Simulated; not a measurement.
# C4K4, r2SCAN: a self-consistent calculation at fixed positions

Program: an electronic-structure code (development build), plane waves with its own PAW datasets. The cell is strained, with displaced atoms. It was generated, and needn't be a real material.

## Input

Lengths are in Å, energies in eV and positions fractional. Keys for the starting density, mixing and convergence are left out.

```yaml
crystal:
  lattice:
    - [4.084981, 6.417956, 0.040641]
    - [4.008904, -2.09101, 0.001637]
    - [-1.307761, -0.048249, -7.867608]
  atoms:
    - { symbol: C, position: [0.114062, 0.333429, 0.73781] }
    - { symbol: C, position: [0.608299, 0.884945, 0.742665] }
    - { symbol: C, position: [0.364528, 0.099298, 0.264086] }
    - { symbol: C, position: [0.871636, 0.615851, 0.256915] }
    - { symbol: K, position: [0.960313, 0.966575, 0.018993] }
    - { symbol: K, position: [0.482546, 0.503993, 0.989843] }
    - { symbol: K, position: [0.748761, 0.222577, 0.497898] }
    - { symbol: K, position: [0.244181, 0.740517, 0.479871] }
kpoints:
  mp_grid: { grid: [3, 4, 3], shift: [0.5, 0.0, 0.5] }
magnetization:
  spin_polarized: false
scf:
  occupations: { method: fermi_dirac }
  lower_state_search: "off"
hamiltonian:
  pseudopotentials: { kind: paw }
  xc: r2scan
basis:
  ecutwfc: 500
```

## Result

- Free energy: -7152.6935 eV per cell, -894.0867 eV per atom (its zero depends on the PAW datasets)
- Energy extrapolated to zero smearing: -7152.3493 eV per cell
- Valence electrons: 52
- k-points at the start of the run: 19
- Spin: not polarised

Electrons near each atom are the smooth valence density's integral over a sphere (radii in Å: C 1.06, K 1.40). The spheres may overlap, only waves up to 11 Å⁻¹ are summed, and the values aren't ionic charges.

| Atom | Electrons |
|---|---|
| C 1 | 3.00 |
| C 2 | 3.03 |
| C 3 | 3.03 |
| C 4 | 3.05 |
| K 5 | 7.82 |
| K 6 | 7.81 |
| K 7 | 7.82 |
| K 8 | 7.83 |

Long-wave Fourier components of the smooth valence density, as its integral over the cell times exp(-iG·r), in electrons:

| h k l | d, Å | Re | Im |
|---|---|---|---|
| 0 0 1 | 7.864 | -1.02 | -1.57 |
| 1 0 0 | 7.551 | 0.06 | 0.87 |
| 1 0 -1 | 5.701 | 0.16 | 2.70 |
| 1 0 1 | 5.223 | -0.93 | -0.43 |
| 0 1 0 | 4.463 | 1.60 | 1.25 |
| 0 1 -1 | 4.129 | -2.71 | 2.11 |
| 1 1 0 | 3.971 | 12.5 | 3.02 |
| 0 0 2 | 3.932 | 12.7 | 1.09 |
| 1 1 -1 | 3.809 | -0.35 | 2.63 |
| 2 0 0 | 3.775 | -0.37 | 3.74 |
| 1 -1 0 | 3.725 | -0.29 | 2.05 |
| 0 1 1 | 3.674 | 0.67 | 1.01 |
| 1 0 -2 | 3.619 | -1.93 | 3.33 |
| 2 0 -1 | 3.526 | 11.4 | 2.53 |

This state isn't known to be the ground state.
